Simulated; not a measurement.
# S2Be2O8, revPBE: a self-consistent calculation at fixed positions

Program: an electronic-structure code (development build), plane waves with its own PAW datasets. The cell is strained, with displaced atoms. It was generated, and needn't be a real material.

## Input

Lengths are in Å, energies in eV and positions fractional. Keys for the starting density, mixing and convergence are left out.

```yaml
crystal:
  lattice:
    - [-2.230184, 2.243018, 3.442828]
    - [4.48037, 0.010721, 0.00604]
    - [2.251626, 6.747319, -3.440759]
  atoms:
    - { symbol: S, position: [0.015527, 0.004829, 0.992714] }
    - { symbol: S, position: [0.501058, 0.993559, 0.514197] }
    - { symbol: Be, position: [0.125819, 0.242566, 0.630277] }
    - { symbol: Be, position: [0.627844, 0.259785, 0.125469] }
    - { symbol: O, position: [0.330401, 0.009461, 0.05774] }
    - { symbol: O, position: [0.817342, 0.007069, 0.553088] }
    - { symbol: O, position: [0.362555, 0.102626, 0.625757] }
    - { symbol: O, position: [0.877452, 0.11288, 0.124157] }
    - { symbol: O, position: [0.071608, 0.227682, 0.81425] }
    - { symbol: O, position: [0.581841, 0.244808, 0.327532] }
    - { symbol: O, position: [0.23609, 0.617322, 0.501658] }
    - { symbol: O, position: [0.729654, 0.611934, 0.004635] }
kpoints:
  mp_grid: { grid: [5, 5, 3], shift: [0.0, 0.0, 0.5] }
magnetization:
  spin_polarized: false
scf:
  occupations: { method: fermi_dirac, width: 0.0118 }
  lower_state_search: "off"
hamiltonian:
  pseudopotentials: { kind: paw }
  xc: revpbe
basis:
  ecutwfc: 420
```

## Result

- Free energy: -6545.3595 eV per cell, -545.4466 eV per atom (its zero depends on the PAW datasets)
- Energy extrapolated to zero smearing: -6545.3595 eV per cell
- Valence electrons: 64
- k-points at the start of the run: 38
- Spin: not polarised

Electrons near each atom are the smooth valence density's integral over a sphere (radii in Å: S 1.32, Be 1.31, O 0.95). The spheres may overlap, only waves up to 11 Å⁻¹ are summed, and the values aren't ionic charges.

| Atom | Electrons |
|---|---|
| S 1 | 9.30 |
| S 2 | 9.83 |
| Be 3 | 6.20 |
| Be 4 | 5.91 |
| O 5 | 5.98 |
| O 6 | 6.05 |
| O 7 | 6.13 |
| O 8 | 5.93 |
| O 9 | 6.14 |
| O 10 | 5.99 |
| O 11 | 5.92 |
| O 12 | 5.93 |

Long-wave Fourier components of the smooth valence density, as the integral over the cell of the density times exp(-iG·r), in electrons:

| h k l | d, Å | Re | Im |
|---|---|---|---|
| 0 0 1 | 7.528 | -0.42 | 0.56 |
| 1 0 0 | 4.091 | -0.11 | -0.13 |
| 0 1 1 | 3.860 | -0.13 | 0.86 |
| 1 -1 0 | 3.841 | 0.10 | -0.09 |
| 1 0 1 | 3.766 | 15.9 | 10.5 |
| 0 0 2 | 3.764 | 17.4 | -10.8 |
| 0 1 0 | 3.761 | 17.1 | -11.6 |
| 1 -1 -1 | 3.752 | 16.3 | -12.0 |
| 1 0 -1 | 3.445 | 1.12 | -0.18 |
| 0 1 2 | 3.181 | 4.56 | -0.90 |
| 1 -1 1 | 3.166 | 6.14 | 0.43 |
| 0 1 -1 | 3.021 | -0.13 | -1.09 |
| 1 -1 -2 | 3.020 | -0.90 | -0.55 |
| 1 0 2 | 2.929 | -1.54 | 0.52 |

This state isn't known to be the ground state.
